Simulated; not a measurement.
# LiW2O6Cl, r2SCAN: a self-consistent calculation at fixed positions

Program: an electronic-structure code (development build), plane waves with its own PAW datasets. The cell is a known structure type with other elements put in, at an estimated volume. It was generated, and needn't be a real material.

## Input

Lengths are in Å, energies in eV and positions fractional. Keys for the starting density, mixing and convergence are left out.

```yaml
crystal:
  lattice:
    - [5.086402, 0.0, 0.0]
    - [-2.543201, 4.404957, 0.0]
    - [0.0, 0.0, 7.137567]
  atoms:
    - { symbol: Li, position: [0.0, 0.0, 0.0] }
    - { symbol: W, position: [0.3333, 0.6667, 0.0] }
    - { symbol: W, position: [0.6667, 0.3333, 0.0] }
    - { symbol: O, position: [0.0, 0.63615, 0.1334] }
    - { symbol: O, position: [0.36385, 0.36385, 0.1334] }
    - { symbol: O, position: [0.63615, 0.0, 0.1334] }
    - { symbol: O, position: [0.36385, 0.0, 0.8666] }
    - { symbol: O, position: [0.63615, 0.63615, 0.8666] }
    - { symbol: O, position: [0.0, 0.36385, 0.8666] }
    - { symbol: Cl, position: [0.0, 0.0, 0.5] }
kpoints:
  mp_grid: { grid: [4, 4, 3], shift: [0.0, 0.0, 0.5] }
magnetization:
  spin_polarized: false
scf:
  occupations: { method: fermi_dirac }
  lower_state_search: "off"
hamiltonian:
  pseudopotentials: { kind: paw }
  xc: r2scan
basis:
  ecutwfc: 500
```

## Result

- Free energy: -25496.4011 eV per cell, -2549.6401 eV per atom (its zero depends on the PAW datasets)
- Energy extrapolated to zero smearing: -25496.3104 eV per cell
- Valence electrons: 74
- k-points at the start of the run: 17
- Spin: not polarised

Electrons near each atom are the smooth valence density's integral over a sphere (radii in Å: Li 1.40, W 1.40, O 0.95, Cl 1.28). The spheres may overlap, only waves up to 11 Å⁻¹ are summed, and the values aren't ionic charges.

| Atom | Electrons |
|---|---|
| Li 1 | 3.49 |
| W 2 | 13.96 |
| W 3 | 13.96 |
| O 4 | 5.88 |
| O 5 | 5.88 |
| O 6 | 5.88 |
| O 7 | 5.88 |
| O 8 | 5.88 |
| O 9 | 5.88 |
| Cl 10 | 6.03 |

Long-wave Fourier components of the smooth valence density, as its integral over the cell times exp(-iG·r), in electrons:

| h k l | d, Å | Re | Im |
|---|---|---|---|
| 0 0 1 | 7.138 | 42.9 | 0.00 |
| 1 0 0 | 4.405 | -5.59 | 0.00 |
| 0 1 0 | 4.405 | -5.59 | 0.00 |
| 1 -1 0 | 4.405 | -5.60 | 0.00 |
| 1 0 1 | 3.749 | -13.3 | 0.00 |
| 1 0 -1 | 3.749 | -13.3 | 0.00 |
| 0 1 1 | 3.749 | -13.3 | 0.00 |
| 0 1 -1 | 3.749 | -13.3 | 0.00 |
| 1 -1 1 | 3.749 | -13.3 | 0.00 |
| 1 -1 -1 | 3.749 | -13.3 | 0.00 |
| 0 0 2 | 3.569 | 20.2 | 0.00 |
| 1 0 2 | 2.773 | -1.51 | 0.00 |
| 1 0 -2 | 2.773 | -1.51 | 0.00 |
| 0 1 2 | 2.773 | -1.51 | 0.00 |

This state isn't known to be the ground state.
